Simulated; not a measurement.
# F5CdSn, PBE with spin-orbit coupling: a self-consistent calculation at fixed positions

Program: an electronic-structure code (development build), plane waves with its own PAW datasets. The cell is a crystal's, with a point defect. It was generated, and needn't be a real material.

## Input

Lengths are in Å, energies in eV and positions fractional. Keys for the starting density, mixing and convergence are left out.

```yaml
crystal:
  lattice:
    - [5.589494, -0.008682, 0.02975]
    - [-2.802266, 4.734151, 0.00084]
    - [0.031734, -3.136905, 5.007745]
  atoms:
    - { symbol: F, position: [0.410411, 0.230339, 0.248967] }
    - { symbol: F, position: [0.02105, 0.440495, 0.242748] }
    - { symbol: F, position: [0.563257, 0.760926, 0.767232] }
    - { symbol: F, position: [0.979821, 0.567074, 0.754311] }
    - { symbol: F, position: [0.202642, 0.19327, 0.760073] }
    - { symbol: Cd, position: [0.483205, 0.974842, 0.477322] }
    - { symbol: Sn, position: [0.96444, 0.993048, 0.999784] }
kpoints:
  mp_grid: { grid: [4, 5, 4], shift: [0.0, 0.0, 0.0] }
magnetization:
  noncollinear: true
  spin_orbit: true
scf:
  occupations: { method: methfessel_paxton, width: 0.1536 }
hamiltonian:
  pseudopotentials: { kind: paw_fr }
  xc: pbe
basis:
  ecutwfc: 420
```

## Result

- Free energy: -18324.6573 eV per cell, -2617.8082 eV per atom (its zero depends on the PAW datasets)
- Energy extrapolated to zero smearing: -18324.6566 eV per cell
- Valence electrons: 69
- k-points at the start of the run: 42
- Spin: spinor wavefunctions, with every site's spin moment under 0.01 μB

Electrons near each atom are the smooth valence density's integral over a sphere (radii in Å: F 0.96, Cd 1.40, Sn 1.40). The spheres may overlap, only waves up to 11 Å⁻¹ are summed, and the values aren't ionic charges.

| Atom | Electrons |
|---|---|
| F 1 | 6.60 |
| F 2 | 6.65 |
| F 3 | 6.65 |
| F 4 | 6.61 |
| F 5 | 6.62 |
| Cd 6 | 18.24 |
| Sn 7 | 12.14 |

Long-wave Fourier components of the smooth valence density, as its integral over the cell times exp(-iG·r), in electrons:

| h k l | d, Å | Re | Im |
|---|---|---|---|
| 0 0 1 | 5.018 | -4.15 | 4.13 |
| 1 0 0 | 4.594 | -2.82 | -6.56 |
| 1 -1 0 | 4.582 | -5.93 | 2.30 |
| 0 1 -1 | 4.504 | 5.51 | -1.52 |
| 1 -1 1 | 4.069 | 20.5 | 9.45 |
| 1 0 -1 | 4.027 | 26.3 | -0.01 |
| 0 1 0 | 4.017 | 16.9 | -2.67 |
| 1 0 1 | 2.981 | 19.4 | 6.15 |
| 1 -1 -1 | 2.958 | 25.2 | -5.60 |
| 0 1 -2 | 2.936 | 28.9 | 3.13 |
| 2 -1 0 | 2.795 | 4.78 | -2.73 |
| 1 -2 1 | 2.750 | 10.9 | 2.04 |
| 1 1 -1 | 2.743 | 9.80 | 5.94 |
| 1 -1 2 | 2.560 | -5.54 | -0.03 |

This state isn't known to be the ground state.
